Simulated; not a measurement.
# Si2Co2Dy, PBE: a self-consistent calculation at fixed positions

Program: an electronic-structure code (development build), plane waves with its own PAW datasets. The cell is strained, with displaced atoms. It was generated, and needn't be a real material.

## Input

Lengths are in Å, energies in eV and positions fractional. Keys for the starting density, mixing and convergence are left out.

```yaml
crystal:
  lattice:
    - [0.014999, 3.851647, -0.035457]
    - [3.876195, 0.014999, -0.016792]
    - [1.966664, 1.977807, -4.82614]
  atoms:
    - { symbol: Si, position: [0.383334, 0.380258, 0.227347] }
    - { symbol: Si, position: [0.654357, 0.624189, 0.735501] }
    - { symbol: Co, position: [0.734305, 0.23946, 0.505523] }
    - { symbol: Co, position: [0.235042, 0.748796, 0.522162] }
    - { symbol: Dy, position: [0.029682, 0.990152, 0.998439] }
kpoints:
  mp_grid: { grid: [5, 5, 4], shift: [0.0, 0.0, 0.5] }
magnetization:
  spin_polarized: false
scf:
  occupations: { method: fermi_dirac }
  lower_state_search: "off"
hamiltonian:
  pseudopotentials: { kind: paw }
  xc: pbe
basis:
  ecutwfc: 420
```

## Result

- Free energy: -22129.1421 eV per cell, -4425.8284 eV per atom (its zero depends on the PAW datasets)
- Energy extrapolated to zero smearing: -22128.7437 eV per cell
- Valence electrons: 62
- k-points at the start of the run: 50
- Spin: not polarised

Electrons near each atom are the smooth valence density's integral over a sphere (radii in Å: Si 1.40, Co 1.39, Dy 1.40). The spheres may overlap, only waves up to 11 Å⁻¹ are summed, and the values aren't ionic charges.

| Atom | Electrons |
|---|---|
| Si 1 | 3.75 |
| Si 2 | 4.22 |
| Co 3 | 17.15 |
| Co 4 | 17.19 |
| Dy 5 | 18.03 |

Long-wave Fourier components of the smooth valence density, as its integral over the cell times exp(-iG·r), in electrons:

| h k l | d, Å | Re | Im |
|---|---|---|---|
| 0 0 1 | 4.799 | -13.4 | 2.80 |
| 0 1 1 | 3.605 | 9.58 | 0.88 |
| 1 0 1 | 3.597 | 12.9 | -2.51 |
| 0 1 0 | 3.583 | 12.6 | 0.96 |
| 1 0 0 | 3.552 | 11.7 | -2.38 |
| 1 1 1 | 2.742 | -10.6 | -2.51 |
| 1 -1 0 | 2.721 | -10.9 | -4.50 |
| 1 0 2 | 2.484 | 8.96 | -1.57 |
| 0 1 2 | 2.478 | 14.5 | 0.63 |
| 0 1 -1 | 2.457 | 11.9 | 0.54 |
| 1 0 -1 | 2.439 | 10.0 | -2.47 |
| 1 1 2 | 2.401 | 32.3 | -1.96 |
| 0 0 2 | 2.400 | 31.1 | -3.85 |
| 1 -1 1 | 2.374 | 32.0 | -3.03 |

This state isn't known to be the ground state.
